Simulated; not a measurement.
# VF6Cs2Tl, a composed functional: a self-consistent calculation at fixed positions

Program: an electronic-structure code (development build), plane waves with its own PAW datasets. The cell is a slab in vacuum. It was generated, and needn't be a real material.

## Input

Lengths are in Å, energies in eV and positions fractional. Keys for the starting density, mixing and convergence are left out.

```yaml
crystal:
  lattice:
    - [6.619675, 0.0, 0.0]
    - [-3.342687, -5.852667, 0.0]
    - [0.0, 0.0, 12.589561]
  atoms:
    - { symbol: V, position: [0.786355, 0.214967, 0.266091] }
    - { symbol: F, position: [0.507145, 0.078069, 0.361133] }
    - { symbol: F, position: [0.909471, 0.483008, 0.367925] }
    - { symbol: F, position: [0.064526, 0.345526, 0.179813] }
    - { symbol: F, position: [0.635665, 0.941712, 0.168442] }
    - { symbol: F, position: [0.949184, 0.093008, 0.359951] }
    - { symbol: F, position: [0.661371, 0.35805, 0.176549] }
    - { symbol: Cs, position: [0.11543, 0.873766, 0.164129] }
    - { symbol: Cs, position: [0.456462, 0.564313, 0.378285] }
    - { symbol: Tl, position: [0.462287, 0.536447, 0.060638] }
kpoints:
  mp_grid: { grid: [3, 3, 1], shift: [0.5, 0.5, 0.0] }
magnetization:
  spin_polarized: false
scf:
  occupations: { method: fermi_dirac }
  lower_state_search: "off"
hamiltonian:
  pseudopotentials: { kind: paw }
  xc:
    exchange: { pbe: { weight: 1.0, kappa: 1.207, mu: 0.1017 } }
    correlation: lda
basis:
  ecutwfc: 420
```

## Result

- Free energy: -30318.7734 eV per cell, -3031.8773 eV per atom (its zero depends on the PAW datasets)
- Energy extrapolated to zero smearing: -30318.5764 eV per cell
- Valence electrons: 86
- k-points at the start of the run: 5
- Spin: not polarised

Electrons near each atom are the smooth valence density's integral over a sphere (radii in Å: V 1.40, F 0.96, Cs 1.40, Tl 1.40). The spheres may overlap, only waves up to 11 Å⁻¹ are summed, and the values aren't ionic charges.

| Atom | Electrons |
|---|---|
| V 1 | 12.59 |
| F 2 | 6.66 |
| F 3 | 6.66 |
| F 4 | 6.70 |
| F 5 | 6.68 |
| F 6 | 6.66 |
| F 7 | 6.70 |
| Cs 8 | 6.68 |
| Cs 9 | 6.68 |
| Tl 10 | 11.11 |

Long-wave Fourier components of the smooth valence density, as its integral over the cell times exp(-iG·r), in electrons:

| h k l | d, Å | Re | Im |
|---|---|---|---|
| 0 0 1 | 12.590 | 4.14 | -64.5 |
| 0 0 2 | 6.295 | -20.9 | -0.67 |
| 0 1 0 | 5.853 | -6.10 | -17.3 |
| 1 -1 0 | 5.776 | -8.99 | 13.1 |
| 1 0 0 | 5.748 | -5.50 | 16.5 |
| 0 1 1 | 5.307 | -24.0 | 4.44 |
| 0 1 -1 | 5.307 | 10.8 | 5.68 |
| 1 -1 1 | 5.250 | 17.9 | 15.2 |
| 1 -1 -1 | 5.250 | -0.25 | -11.9 |
| 1 0 1 | 5.229 | 8.70 | -5.28 |
| 1 0 -1 | 5.229 | -24.0 | -3.13 |
| 0 1 2 | 4.286 | -4.66 | 19.7 |
| 0 1 -2 | 4.286 | -15.8 | 11.5 |
| 1 -1 2 | 4.256 | 18.7 | -9.00 |

This state isn't known to be the ground state.
